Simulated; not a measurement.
# Ge2Ru2Yb, PBE +U with spin-orbit coupling: a self-consistent calculation at fixed positions

Program: an electronic-structure code (development build), plane waves with its own PAW datasets. The cell is strained, with displaced atoms. It was generated, and needn't be a real material.

## Input

Lengths are in Å, energies in eV and positions fractional. Keys for the starting density, mixing and convergence are left out.

```yaml
crystal:
  lattice:
    - [-0.182378, 4.409719, -0.14423]
    - [4.166354, -0.182378, 0.085241]
    - [1.892986, 2.281184, -4.733076]
  atoms:
    - { symbol: Ge, position: [0.364373, 0.350642, 0.286129] }
    - { symbol: Ge, position: [0.615379, 0.673839, 0.712457] }
    - { symbol: Ru, position: [0.737616, 0.288052, 0.468675] }
    - { symbol: Ru, position: [0.224218, 0.724808, 0.51656] }
    - { symbol: Yb, position: [0.007212, 0.98414, 0.981364] }
kpoints:
  mp_grid: { grid: [5, 5, 4], shift: [0.5, 0.5, 0.0] }
magnetization:
  noncollinear: true
  spin_orbit: true
scf:
  occupations: { method: fermi_dirac }
hamiltonian:
  pseudopotentials: { kind: paw_fr }
  xc: pbe
  hubbard:
    projectors: all-electron-ortho-atomic
    sites: [{ species: Yb, l: f, u_eff: 4.81 }]
basis:
  ecutwfc: 420
```

## Result

- Free energy: -34162.7934 eV per cell, -6832.5587 eV per atom (its zero depends on the PAW datasets)
- Energy extrapolated to zero smearing: -34162.7470 eV per cell
- Valence electrons: 84
- k-points at the start of the run: 51
- Spin: spinor wavefunctions, with every site's spin moment under 0.01 μB

Electrons near each atom are the smooth valence density's integral over a sphere (radii in Å: Ge 1.40, Ru 1.40, Yb 1.40). The spheres may overlap, only waves up to 11 Å⁻¹ are summed, and the values aren't ionic charges.

| Atom | Electrons |
|---|---|
| Ge 1 | 13.69 |
| Ge 2 | 13.57 |
| Ru 3 | 15.50 |
| Ru 4 | 15.51 |
| Yb 5 | 22.15 |

Eigenvalues of the Hubbard occupation matrices (spin and orbital together):

- Yb 5 4f: 0.97 0.97 0.98 0.98 0.98 0.98 0.99 0.99 1.00 1.00 1.00 1.00 1.00 1.00

Long-wave Fourier components of the smooth valence density, as its integral over the cell times exp(-iG·r), in electrons:

| h k l | d, Å | Re | Im |
|---|---|---|---|
| 0 0 1 | 4.693 | -11.0 | 1.15 |
| 1 0 1 | 4.081 | 9.90 | 1.01 |
| 1 0 0 | 3.880 | 4.26 | -1.72 |
| 0 1 0 | 3.851 | 2.45 | 2.95 |
| 0 1 1 | 3.747 | 3.92 | 5.10 |
| 1 -1 0 | 3.150 | 16.2 | -2.97 |
| 1 1 1 | 2.899 | 16.3 | 0.22 |
| 1 -1 1 | 2.712 | 23.9 | 1.84 |
| 1 0 2 | 2.631 | 27.6 | 3.16 |
| 0 1 -1 | 2.545 | 36.8 | -2.09 |
| 1 -1 -1 | 2.529 | 30.2 | -1.97 |
| 1 1 2 | 2.486 | 25.6 | 6.87 |
| 1 0 -1 | 2.472 | 25.9 | -1.70 |
| 0 1 2 | 2.455 | 29.6 | 3.80 |

This state isn't known to be the ground state.
